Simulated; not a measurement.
# CrF2Ag, PBEsol +U: a self-consistent calculation at fixed positions

Program: an electronic-structure code (development build), plane waves with its own PAW datasets. The cell is a known structure type with other elements put in, at an estimated volume. It was generated, and needn't be a real material.

## Input

Lengths are in Å, energies in eV and positions fractional. Keys for the starting density, mixing and convergence are left out.

```yaml
crystal:
  lattice:
    - [3.133533, 0.0, 0.0]
    - [-1.566766, 2.713724, 0.0]
    - [0.0, -1.809146, 6.477018]
  atoms:
    - { symbol: Cr, position: [0.5, 0.0, 0.5] }
    - { symbol: F, position: [0.1119, 0.2238, 0.3357] }
    - { symbol: F, position: [0.8881, 0.7762, 0.6643] }
    - { symbol: Ag, position: [0.0, 0.0, 0.0] }
kpoints:
  mp_grid: { grid: [7, 7, 3], shift: [0.0, 0.0, 0.5] }
magnetization:
  spin_polarized: false
scf:
  occupations: { method: fermi_dirac }
  lower_state_search: "off"
hamiltonian:
  pseudopotentials: { kind: paw }
  xc: pbesol
  hubbard:
    projectors: all-electron-ortho-atomic
    sites: [{ species: Cr, l: d, u: 4.05, j: 0.96 }]
basis:
  ecutwfc: 420
```

## Result

- Free energy: -12467.0484 eV per cell, -3116.7621 eV per atom (its zero depends on the PAW datasets)
- Energy extrapolated to zero smearing: -12467.0159 eV per cell
- Valence electrons: 47
- k-points at the start of the run: 44
- Spin: not polarised

Electrons near each atom are the smooth valence density's integral over a sphere (radii in Å: Cr 1.40, F 0.96, Ag 1.40). The spheres may overlap, only waves up to 11 Å⁻¹ are summed, and the values aren't ionic charges.

| Atom | Electrons |
|---|---|
| Cr 1 | 13.35 |
| F 2 | 6.73 |
| F 3 | 6.73 |
| Ag 4 | 18.02 |

Eigenvalues of the Hubbard occupation matrices (for one spin):

- Cr 1 3d: 0.11 0.12 0.12 0.99 0.99

Long-wave Fourier components of the smooth valence density, as its integral over the cell times exp(-iG·r), in electrons:

| h k l | d, Å | Re | Im |
|---|---|---|---|
| 0 0 1 | 6.477 | -2.07 | 0.00 |
| 0 0 2 | 3.239 | 17.9 | 0.00 |
| 0 1 -1 | 2.688 | 10.7 | 0.00 |
| 1 0 0 | 2.688 | 10.7 | 0.00 |
| 1 -1 0 | 2.688 | 10.7 | 0.00 |
| 1 0 -1 | 2.614 | 21.4 | 0.00 |
| 0 1 0 | 2.614 | 21.4 | 0.00 |
| 1 -1 1 | 2.614 | 21.4 | 0.00 |
| 1 0 1 | 2.369 | 9.44 | 0.00 |
| 1 -1 -1 | 2.369 | 9.44 | 0.00 |
| 0 1 -2 | 2.369 | 9.44 | 0.00 |
| 0 1 1 | 2.225 | -6.02 | 0.00 |
| 1 0 -2 | 2.225 | -6.02 | 0.00 |
| 1 -1 2 | 2.225 | -6.02 | 0.00 |

This state isn't known to be the ground state.
